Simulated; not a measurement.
# In2S4K2, r2SCAN: a self-consistent calculation at fixed positions

Program: an electronic-structure code (development build), plane waves with its own PAW datasets. The cell is a known structure type with other elements put in, then strained and with its atoms displaced. It was generated, and needn't be a real material.

## Input

Lengths are in Å, energies in eV and positions fractional. Keys for the starting density, mixing and convergence are left out.

```yaml
crystal:
  lattice:
    - [-3.861629, 3.843703, 3.354888]
    - [3.862217, -3.850196, 3.363052]
    - [3.852513, 3.84108, -3.362375]
  atoms:
    - { symbol: In, position: [0.784367, 0.289344, 0.456522] }
    - { symbol: In, position: [0.204885, 0.744811, 0.461247] }
    - { symbol: S, position: [0.628004, 0.124079, 0.821443] }
    - { symbol: S, position: [0.214041, 0.350767, 0.518077] }
    - { symbol: S, position: [0.349658, 0.85787, 0.111555] }
    - { symbol: S, position: [0.843434, 0.670961, 0.490231] }
    - { symbol: K, position: [0.277958, 0.283707, 0.028316] }
    - { symbol: K, position: [0.761475, 0.806934, 0.02781] }
kpoints:
  mp_grid: { grid: [4, 4, 4], shift: [0.5, 0.0, 0.0] }
magnetization:
  spin_polarized: false
scf:
  occupations: { method: methfessel_paxton, width: 0.0501 }
  lower_state_search: "off"
hamiltonian:
  pseudopotentials: { kind: paw }
  xc: r2scan
basis:
  ecutwfc: 500
```

## Result

- Free energy: -17938.7161 eV per cell, -2242.3395 eV per atom (its zero depends on the PAW datasets)
- Energy extrapolated to zero smearing: -17938.7161 eV per cell
- Valence electrons: 68
- k-points at the start of the run: 32
- Spin: not polarised

Electrons near each atom are the smooth valence density's integral over a sphere (radii in Å: In 1.40, S 1.32, K 1.40). The spheres may overlap, only waves up to 11 Å⁻¹ are summed, and the values aren't ionic charges.

| Atom | Electrons |
|---|---|
| In 1 | 11.56 |
| In 2 | 11.59 |
| S 3 | 5.27 |
| S 4 | 5.30 |
| S 5 | 5.25 |
| S 6 | 5.61 |
| K 7 | 7.86 |
| K 8 | 7.88 |

Long-wave Fourier components of the smooth valence density, as the integral over the cell of the density times exp(-iG·r), in electrons:

| h k l | d, Å | Re | Im |
|---|---|---|---|
| 1 -1 0 | 5.451 | -11.0 | -1.33 |
| 0 0 1 | 5.438 | -10.0 | -6.41 |
| 0 1 0 | 5.067 | -0.54 | 0.65 |
| 1 0 -1 | 5.066 | -8.29 | 1.63 |
| 0 1 -1 | 5.063 | 6.60 | -1.17 |
| 1 0 0 | 5.053 | 1.95 | -0.84 |
| 1 -1 -1 | 3.857 | 21.3 | 3.09 |
| 1 -1 1 | 3.842 | 19.2 | 6.23 |
| 1 1 -1 | 3.359 | -13.1 | 5.59 |
| 1 -2 0 | 3.071 | -7.10 | 1.45 |
| 2 -1 -1 | 3.068 | -2.91 | 0.83 |
| 1 -2 1 | 3.066 | 7.69 | -0.10 |
| 1 0 -2 | 3.066 | 11.1 | -4.17 |
| 0 1 1 | 3.064 | 11.2 | 1.08 |

This state isn't known to be the ground state.
